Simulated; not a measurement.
# Y2Se6Ag2Ba2, PBEsol with spin-orbit coupling: a self-consistent calculation at fixed positions

Program: an electronic-structure code (development build), plane waves with its own PAW datasets. The cell is strained, with displaced atoms. It was generated, and needn't be a real material.

## Input

Lengths are in Å, energies in eV and positions fractional. Keys for the starting density, mixing and convergence are left out.

```yaml
crystal:
  lattice:
    - [4.222157, -0.006872, -0.012435]
    - [2.122451, -6.975716, -0.005522]
    - [0.031199, 0.001053, -10.619058]
  atoms:
    - { symbol: "Y", position: [0.056516, 0.96275, 0.999523] }
    - { symbol: "Y", position: [0.079454, 0.99513, 0.500124] }
    - { symbol: Se, position: [0.641923, 0.728895, 0.953393] }
    - { symbol: Se, position: [0.280132, 0.260271, 0.436417] }
    - { symbol: Se, position: [0.291646, 0.278548, 0.050138] }
    - { symbol: Se, position: [0.573838, 0.741916, 0.546623] }
    - { symbol: Ag, position: [0.529384, 0.950562, 0.722804] }
    - { symbol: Ag, position: [0.418946, 0.074611, 0.273388] }
    - { symbol: Se, position: [0.027548, 0.869768, 0.233907] }
    - { symbol: Se, position: [0.926362, 0.16012, 0.74397] }
    - { symbol: Ba, position: [0.223194, 0.51026, 0.743817] }
    - { symbol: Ba, position: [0.73744, 0.498067, 0.242232] }
kpoints:
  mp_grid: { grid: [5, 3, 2], shift: [0.5, 0.5, 0.0] }
magnetization:
  noncollinear: true
  spin_orbit: true
scf:
  occupations: { method: fermi_dirac }
hamiltonian:
  pseudopotentials: { kind: paw_fr }
  xc: pbesol
basis:
  ecutwfc: 420
```

## Result

- Free energy: -66937.2780 eV per cell, -5578.1065 eV per atom (its zero depends on the PAW datasets)
- Energy extrapolated to zero smearing: -66937.2779 eV per cell
- Valence electrons: 176
- k-points at the start of the run: 16
- Spin: spinor wavefunctions, with every site's spin moment under 0.01 μB

Electrons near each atom are the smooth valence density's integral over a sphere (radii in Å: Y 1.40, Se 1.40, Ag 1.40, Ba 1.40). The spheres may overlap, only waves up to 11 Å⁻¹ are summed, and the values aren't ionic charges.

| Atom | Electrons |
|---|---|
| Y 1 | 8.95 |
| Y 2 | 9.22 |
| Se 3 | 15.13 |
| Se 4 | 15.53 |
| Se 5 | 15.04 |
| Se 6 | 15.32 |
| Ag 7 | 18.26 |
| Ag 8 | 18.48 |
| Se 9 | 15.24 |
| Se 10 | 15.17 |
| Ba 11 | 7.35 |
| Ba 12 | 7.37 |

Long-wave Fourier components of the smooth valence density, as its integral over the cell times exp(-iG·r), in electrons:

| h k l | d, Å | Re | Im |
|---|---|---|---|
| 0 0 1 | 10.619 | -4.24 | -1.87 |
| 0 1 0 | 6.972 | 46.5 | -1.40 |
| 0 1 -1 | 5.829 | 1.53 | 3.77 |
| 0 1 1 | 5.828 | -16.1 | 2.42 |
| 0 0 2 | 5.309 | -11.1 | -4.04 |
| 0 1 -2 | 4.224 | -28.2 | 9.66 |
| 0 1 2 | 4.224 | -15.3 | 5.49 |
| 1 1 0 | 4.045 | -33.6 | -17.9 |
| 1 0 0 | 4.037 | -15.9 | -16.1 |
| 1 1 1 | 3.787 | 17.1 | 11.9 |
| 1 0 1 | 3.781 | -13.0 | 0.28 |
| 1 1 -1 | 3.773 | -11.5 | 3.42 |
| 1 0 -1 | 3.767 | 28.3 | 10.3 |
| 0 0 3 | 3.540 | 13.1 | -2.39 |

This state isn't known to be the ground state.
